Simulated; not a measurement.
# MgLiGaAu, r2SCAN: a self-consistent calculation at fixed positions

Program: an electronic-structure code (development build), plane waves with its own PAW datasets. The cell is a known structure type with other elements put in, at an estimated volume, with no exact symmetry. It was generated, and needn't be a real material.

## Input

Lengths are in Å, energies in eV and positions fractional. Keys for the starting density, mixing and convergence are left out.

```yaml
crystal:
  lattice:
    - [0.04153457, 3.13803143, 3.09383883]
    - [3.11969317, 0.05327175, 3.08210166]
    - [3.19575075, 3.20235285, -0.02278684]
  atoms:
    - { symbol: Mg, position: [0.543546, 0.46905, 0.520428] }
    - { symbol: Li, position: [0.810942, 0.800055, 0.691524] }
    - { symbol: Ga, position: [0.083527, 0.970151, 0.940301] }
    - { symbol: Au, position: [0.241639, 0.257463, 0.22993] }
kpoints:
  mp_grid: { grid: [5, 5, 5], shift: [0.5, 0.0, 0.5] }
magnetization:
  spin_polarized: false
scf:
  occupations: { method: fermi_dirac }
  lower_state_search: "off"
hamiltonian:
  pseudopotentials: { kind: paw }
  xc: r2scan
basis:
  ecutwfc: 500
```

## Result

- Free energy: -19086.7911 eV per cell, -4771.6978 eV per atom (its zero depends on the PAW datasets)
- Energy extrapolated to zero smearing: -19086.7763 eV per cell
- Valence electrons: 45
- k-points at the start of the run: 63
- Spin: not polarised

Electrons near each atom are the smooth valence density's integral over a sphere (radii in Å: Mg 1.40, Li 1.40, Ga 1.40, Au 1.40). The spheres may overlap, only waves up to 11 Å⁻¹ are summed, and the values aren't ionic charges.

| Atom | Electrons |
|---|---|
| Mg 1 | 9.20 |
| Li 2 | 2.98 |
| Ga 3 | 12.18 |
| Au 4 | 18.13 |

Long-wave Fourier components of the smooth valence density, as its integral over the cell times exp(-iG·r), in electrons:

| h k l | d, Å | Re | Im |
|---|---|---|---|
| 0 0 1 | 3.672 | 2.68 | -6.95 |
| 1 1 1 | 3.636 | 0.00 | 13.5 |
| 1 0 0 | 3.574 | 2.75 | -14.4 |
| 0 1 0 | 3.556 | 2.28 | -11.1 |
| 1 0 1 | 3.142 | 1.98 | -6.40 |
| 0 1 1 | 3.135 | 1.06 | 4.41 |
| 1 1 0 | 3.099 | 2.42 | -2.48 |
| 1 1 2 | 2.262 | 22.4 | 3.20 |
| 1 0 -1 | 2.216 | 19.9 | -8.37 |
| 0 1 -1 | 2.210 | 22.3 | -1.84 |
| 2 1 1 | 2.203 | 21.1 | -5.80 |
| 1 2 1 | 2.192 | 22.5 | 1.33 |
| 1 -1 0 | 2.179 | 20.4 | -6.86 |
| 1 0 2 | 1.915 | 0.22 | 9.12 |

This state isn't known to be the ground state.
